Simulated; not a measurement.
# Y2Co2AlC, a composed functional: a self-consistent calculation at fixed positions

Program: an electronic-structure code (development build), plane waves with its own PAW datasets. The cell is a known structure type with other elements put in, at an estimated volume. It was generated, and needn't be a real material.

## Input

Lengths are in Å, energies in eV and positions fractional. Keys for the starting density, mixing and convergence are left out.

```yaml
crystal:
  lattice:
    - [-2.048377, 3.041666, 4.374594]
    - [4.096754, 0.0, 0.0]
    - [2.048377, 3.041666, -4.374594]
  atoms:
    - { symbol: "Y", position: [0.19023, 0.69023, 0.80977] }
    - { symbol: "Y", position: [0.80977, 0.30977, 0.19023] }
    - { symbol: Co, position: [0.292, 0.0, 0.292] }
    - { symbol: Co, position: [0.708, 0.0, 0.708] }
    - { symbol: Al, position: [0.5, 0.5, 0.5] }
    - { symbol: C, position: [0.0, 0.0, 0.0] }
kpoints:
  mp_grid: { grid: [2, 3, 2], shift: [0, 0, 0] }
magnetization:
  spin_polarized: false
scf:
  occupations: { method: gaussian, width: 0.1086 }
hamiltonian:
  pseudopotentials: { kind: paw }
  xc:
    exchange: hjs_pbesol
    correlation: pbesol
    exx: { coeff: 0.307, omega: 0.193 }
basis:
  ecutwfc: 420
```

## Result

The hybrid ran on the mesh above. Its free energy and density were then corrected to a 4×5×4 mesh, by adding the change that a PBEsol run showed between the two meshes.

- Free energy: -18616.2663 eV per cell, -3102.7110 eV per atom (its zero depends on the PAW datasets)
- Valence electrons: 63
- k-points at the start of the run: 6
- Spin: not polarised

Electrons near each atom are the smooth valence density's integral over a sphere (radii in Å: Y 1.40, Co 1.39, Al 1.40, C 1.06). The spheres may overlap, only waves up to 11 Å⁻¹ are summed, and the values aren't ionic charges.

| Atom | Electrons |
|---|---|
| Y 1 | 8.74 |
| Y 2 | 8.74 |
| Co 3 | 17.30 |
| Co 4 | 17.30 |
| Al 5 | 2.28 |
| C 6 | 3.93 |

Long-wave Fourier components of the smooth valence density, as its integral over the cell times exp(-iG·r), in electrons:

| h k l | d, Å | Re | Im |
|---|---|---|---|
| 0 0 1 | 4.995 | -0.49 | 0.00 |
| 1 0 0 | 4.995 | -0.49 | 0.00 |
| 1 0 -1 | 4.375 | 23.5 | 0.00 |
| 0 1 0 | 3.710 | 25.1 | 0.00 |
| 1 -1 -1 | 3.710 | 25.0 | 0.00 |
| 0 1 1 | 3.398 | -15.5 | 0.00 |
| 1 -1 0 | 3.398 | -15.5 | 0.00 |
| 1 0 1 | 3.042 | -8.69 | 0.00 |
| 0 1 -1 | 2.684 | 2.78 | 0.00 |
| 1 1 0 | 2.684 | 2.78 | 0.00 |
| 1 -1 -2 | 2.684 | 2.79 | 0.00 |
| 2 -1 -1 | 2.684 | 2.79 | 0.00 |
| 1 0 -2 | 2.630 | -12.4 | 0.00 |
| 2 0 -1 | 2.630 | -12.4 | 0.00 |

This state isn't known to be the ground state.
